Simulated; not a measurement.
# Pb4O2F2Cl2, r2SCAN: a self-consistent calculation at fixed positions

Program: an electronic-structure code (development build), plane waves with its own PAW datasets. The cell matches entry 9012904 of the Crystallography Open Database, at 0.976 times its volume per atom.

## Input

Lengths are in Å, energies in eV and positions fractional. Keys for the starting density, mixing and convergence are left out.

```yaml
crystal:
  lattice:
    - [-5.682994, 0.0, 0.0]
    - [0.0, -5.682994, 0.0]
    - [0.0, 2.841497, 6.229342]
  atoms:
    - { symbol: Pb, position: [0.7771, 0.89635, 0.2927] }
    - { symbol: Pb, position: [0.2229, 0.39635, 0.2927] }
    - { symbol: Pb, position: [0.7771, 0.60365, 0.7073] }
    - { symbol: Pb, position: [0.2229, 0.10365, 0.7073] }
    - { symbol: O, position: [0.0, 0.25, 0.5] }
    - { symbol: O, position: [0.0, 0.75, 0.5] }
    - { symbol: F, position: [0.5, 0.25, 0.5] }
    - { symbol: F, position: [0.5, 0.75, 0.5] }
    - { symbol: Cl, position: [0.7742, 0.25, 0.0] }
    - { symbol: Cl, position: [0.2258, 0.75, 0.0] }
kpoints:
  mp_grid: { grid: [3, 4, 3], shift: [0.5, 0.0, 0.0] }
magnetization:
  spin_polarized: false
scf:
  occupations: { method: fermi_dirac }
  lower_state_search: "off"
hamiltonian:
  pseudopotentials: { kind: paw }
  xc: r2scan
basis:
  ecutwfc: 500
```

## Result

- Free energy: -52613.7908 eV per cell, -5261.3791 eV per atom (its zero depends on the PAW datasets)
- Energy extrapolated to zero smearing: -52613.7908 eV per cell
- Valence electrons: 96
- k-points at the start of the run: 14
- Spin: not polarised

Electrons near each atom are the smooth valence density's integral over a sphere (radii in Å: Pb 1.40, O 0.95, F 0.96, Cl 1.28). The spheres may overlap, only waves up to 11 Å⁻¹ are summed, and the values aren't ionic charges.

| Atom | Electrons |
|---|---|
| Pb 1 | 11.87 |
| Pb 2 | 11.87 |
| Pb 3 | 11.87 |
| Pb 4 | 11.87 |
| O 5 | 5.69 |
| O 6 | 5.69 |
| F 7 | 6.73 |
| F 8 | 6.73 |
| Cl 9 | 6.21 |
| Cl 10 | 6.21 |

Long-wave Fourier components of the smooth valence density, as its integral over the cell times exp(-iG·r), in electrons:

| h k l | d, Å | Re | Im |
|---|---|---|---|
| 0 0 1 | 6.229 | -24.8 | 0.00 |
| 1 0 0 | 5.683 | 7.45 | 0.00 |
| 1 0 1 | 4.198 | 1.62 | 0.00 |
| 1 0 -1 | 4.198 | 1.62 | 0.00 |
| 1 1 0 | 3.825 | -12.8 | 0.00 |
| 1 1 -1 | 3.825 | -12.8 | 0.00 |
| 1 -1 0 | 3.825 | 12.8 | 0.00 |
| 1 -1 1 | 3.825 | 12.8 | 0.00 |
| 0 0 2 | 3.115 | 1.23 | 0.00 |
| 1 1 1 | 2.888 | 32.8 | 0.00 |
| 1 1 -2 | 2.888 | 32.8 | 0.00 |
| 1 -1 2 | 2.888 | -32.8 | 0.00 |
| 1 -1 -1 | 2.888 | -32.8 | 0.00 |
| 0 2 -1 | 2.841 | -15.3 | 0.00 |

This state isn't known to be the ground state.
